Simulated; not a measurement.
# ZnY, a composed functional: a self-consistent calculation at fixed positions

Program: an electronic-structure code (development build), plane waves with its own PAW datasets. The cell is a known structure type with other elements put in, at an estimated volume. It was generated, and needn't be a real material.

## Input

Lengths are in Å, energies in eV and positions fractional. Keys for the starting density, mixing and convergence are left out.

```yaml
crystal:
  lattice:
    - [3.462241, 0.0, 0.0]
    - [0.0, 3.462241, 0.0]
    - [0.0, 0.0, 3.462241]
  atoms:
    - { symbol: Zn, position: [0.0, 0.0, 0.0] }
    - { symbol: "Y", position: [0.5, 0.5, 0.5] }
kpoints:
  mp_grid: { grid: [3, 3, 3], shift: [0, 0, 0] }
magnetization:
  spin_polarized: false
scf:
  occupations: { method: gaussian, width: 0.0195 }
hamiltonian:
  pseudopotentials: { kind: paw }
  xc: { exchange: pbe, correlation: pbe, exx: { coeff: 0.348 } }
basis:
  ecutwfc: 420
```

## Result

The hybrid ran on the mesh above. Its free energy and density were then corrected to a 5×5×5 mesh, by adding the change that a PBE run showed between the two meshes.

- Free energy: -7171.1894 eV per cell, -3585.5947 eV per atom (its zero depends on the PAW datasets)
- Valence electrons: 23
- k-points at the start of the run: 4
- Spin: not polarised

Electrons near each atom are the smooth valence density's integral over a sphere (radii in Å: Zn 1.40, Y 1.40). The spheres may overlap, only waves up to 11 Å⁻¹ are summed, and the values aren't ionic charges.

| Atom | Electrons |
|---|---|
| Zn 1 | 11.36 |
| Y 2 | 8.89 |

Long-wave Fourier components of the smooth valence density, as its integral over the cell times exp(-iG·r), in electrons:

| h k l | d, Å | Re | Im |
|---|---|---|---|
| 0 0 1 | 3.462 | 3.10 | 0.00 |
| 0 1 0 | 3.462 | 3.10 | 0.00 |
| 1 0 0 | 3.462 | 3.10 | 0.00 |
| 0 1 1 | 2.448 | 11.4 | 0.00 |
| 0 1 -1 | 2.448 | 11.4 | 0.00 |
| 1 0 1 | 2.448 | 11.4 | 0.00 |
| 1 0 -1 | 2.448 | 11.4 | 0.00 |
| 1 1 0 | 2.448 | 11.4 | 0.00 |
| 1 -1 0 | 2.448 | 11.4 | 0.00 |
| 1 1 1 | 1.999 | 3.41 | 0.00 |
| 1 1 -1 | 1.999 | 3.41 | 0.00 |
| 1 -1 1 | 1.999 | 3.41 | 0.00 |
| 1 -1 -1 | 1.999 | 3.41 | 0.00 |
| 0 0 2 | 1.731 | 7.66 | 0.00 |

A later search on this cell and these settings reached a state 91 meV per atom lower, so the state above isn't the ground state.
